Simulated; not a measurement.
# MnTlSb, r2SCAN: a self-consistent calculation at fixed positions

Program: an electronic-structure code (development build), plane waves with its own PAW datasets. The cell is a known structure type with other elements put in, then strained and with its atoms displaced. It was generated, and needn't be a real material.

## Input

Lengths are in Å, energies in eV and positions fractional. Keys for the starting density, mixing and convergence are left out.

```yaml
crystal:
  lattice:
    - [0.027858, 3.310246, 3.304361]
    - [3.310576, 0.009547, 3.322672]
    - [3.318852, 3.336833, 0.001271]
  atoms:
    - { symbol: Mn, position: [0.470443, 0.529033, 0.571555] }
    - { symbol: Tl, position: [0.25832, 0.25776, 0.283454] }
    - { symbol: Sb, position: [0.096641, 0.03009, 0.957742] }
kpoints:
  mp_grid: { grid: [5, 5, 5], shift: [0.0, 0.0, 0.5] }
magnetization:
  spin_polarized: false
scf:
  occupations: { method: fermi_dirac, width: 0.0361 }
  lower_state_search: "off"
hamiltonian:
  pseudopotentials: { kind: paw }
  xc: r2scan
basis:
  ecutwfc: 500
```

## Result

- Free energy: -21856.7076 eV per cell, -7285.5692 eV per atom (its zero depends on the PAW datasets)
- Energy extrapolated to zero smearing: -21856.6950 eV per cell
- Valence electrons: 43
- k-points at the start of the run: 63
- Spin: not polarised

Electrons near each atom are the smooth valence density's integral over a sphere (radii in Å: Mn 1.40, Tl 1.40, Sb 1.40). The spheres may overlap, only waves up to 11 Å⁻¹ are summed, and the values aren't ionic charges.

| Atom | Electrons |
|---|---|
| Mn 1 | 14.13 |
| Tl 2 | 11.56 |
| Sb 3 | 13.17 |

Long-wave Fourier components of the smooth valence density, as its integral over the cell times exp(-iG·r), in electrons:

| h k l | d, Å | Re | Im |
|---|---|---|---|
| 1 1 1 | 3.838 | 1.10 | 7.97 |
| 0 0 1 | 3.836 | -2.21 | -0.43 |
| 0 1 0 | 3.823 | -1.67 | -8.42 |
| 1 0 0 | 3.795 | -3.39 | -16.7 |
| 1 0 1 | 3.319 | 12.3 | -4.11 |
| 1 1 0 | 3.313 | 10.1 | -5.97 |
| 0 1 1 | 3.301 | 11.0 | -3.87 |
| 1 1 2 | 2.353 | 16.6 | -11.2 |
| 0 1 -1 | 2.351 | 19.7 | 0.09 |
| 1 2 1 | 2.345 | 17.0 | -11.5 |
| 2 1 1 | 2.338 | 16.1 | -10.3 |
| 1 0 -1 | 2.331 | 16.4 | 0.71 |
| 1 -1 0 | 2.328 | 19.4 | 0.34 |
| 1 0 2 | 2.008 | 1.87 | 7.96 |

This state isn't known to be the ground state.
